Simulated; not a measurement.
# Au4K2B5, PBE: a self-consistent calculation at fixed positions

Program: an electronic-structure code (development build), plane waves with its own PAW datasets. The cell is a crystal's, with a point defect. It was generated, and needn't be a real material.

## Input

Lengths are in Å, energies in eV and positions fractional. Keys for the starting density, mixing and convergence are left out.

```yaml
crystal:
  lattice:
    - [3.062547, 5.468163, 0.058696]
    - [-3.118826, 5.500655, 0.052252]
    - [-3.093424, 1.910397, 6.473419]
  atoms:
    - { symbol: Au, position: [0.97084, 0.579463, 0.966326] }
    - { symbol: Au, position: [0.516986, 0.957692, 0.021573] }
    - { symbol: Au, position: [0.489097, 0.491779, 0.98004] }
    - { symbol: Au, position: [0.000989, 0.973367, 0.99066] }
    - { symbol: K, position: [0.137004, 0.651226, 0.469892] }
    - { symbol: K, position: [0.871241, 0.340658, 0.492159] }
    - { symbol: B, position: [0.168078, 0.703398, 0.875817] }
    - { symbol: B, position: [0.08449, 0.311188, 0.835614] }
    - { symbol: B, position: [0.884263, 0.268173, 0.144484] }
    - { symbol: B, position: [0.336174, 0.765665, 0.163329] }
    - { symbol: B, position: [0.865087, 0.748419, 0.145779] }
kpoints:
  mp_grid: { grid: [4, 4, 3], shift: [0.5, 0.0, 0.0] }
magnetization:
  spin_polarized: false
scf:
  occupations: { method: fermi_dirac }
  lower_state_search: "off"
hamiltonian:
  pseudopotentials: { kind: paw }
  xc: pbe
basis:
  ecutwfc: 420
```

## Result

- Free energy: -56436.1181 eV per cell, -5130.5562 eV per atom (its zero depends on the PAW datasets)
- Energy extrapolated to zero smearing: -56436.0473 eV per cell
- Valence electrons: 109
- k-points at the start of the run: 24
- Spin: not polarised

Electrons near each atom are the smooth valence density's integral over a sphere (radii in Å: Au 1.40, K 1.40, B 1.15). The spheres may overlap, only waves up to 11 Å⁻¹ are summed, and the values aren't ionic charges.

| Atom | Electrons |
|---|---|
| Au 1 | 18.71 |
| Au 2 | 18.29 |
| Au 3 | 18.37 |
| Au 4 | 18.63 |
| K 5 | 7.98 |
| K 6 | 7.93 |
| B 7 | 4.63 |
| B 8 | 2.65 |
| B 9 | 2.62 |
| B 10 | 3.06 |
| B 11 | 3.71 |

Long-wave Fourier components of the smooth valence density, as its integral over the cell times exp(-iG·r), in electrons:

| h k l | d, Å | Re | Im |
|---|---|---|---|
| 0 0 1 | 6.457 | 59.4 | 0.28 |
| 1 1 0 | 5.248 | 5.19 | 5.40 |
| 0 1 1 | 5.221 | 10.3 | 9.01 |
| 1 0 0 | 5.183 | 14.4 | 1.27 |
| 1 1 1 | 4.814 | -3.58 | 6.03 |
| 0 1 0 | 4.706 | -8.11 | 15.3 |
| 1 0 -1 | 4.667 | -8.65 | -1.73 |
| 0 1 2 | 3.623 | -5.95 | -2.43 |
| 1 0 1 | 3.615 | -3.95 | 5.59 |
| 1 1 -1 | 3.594 | 0.47 | 5.61 |
| 0 0 2 | 3.229 | 54.8 | 7.47 |
| 1 1 2 | 3.195 | -1.25 | 8.56 |
| 1 2 1 | 3.161 | 3.31 | -7.65 |
| 0 1 -1 | 3.138 | 5.09 | 16.3 |

This state isn't known to be the ground state.
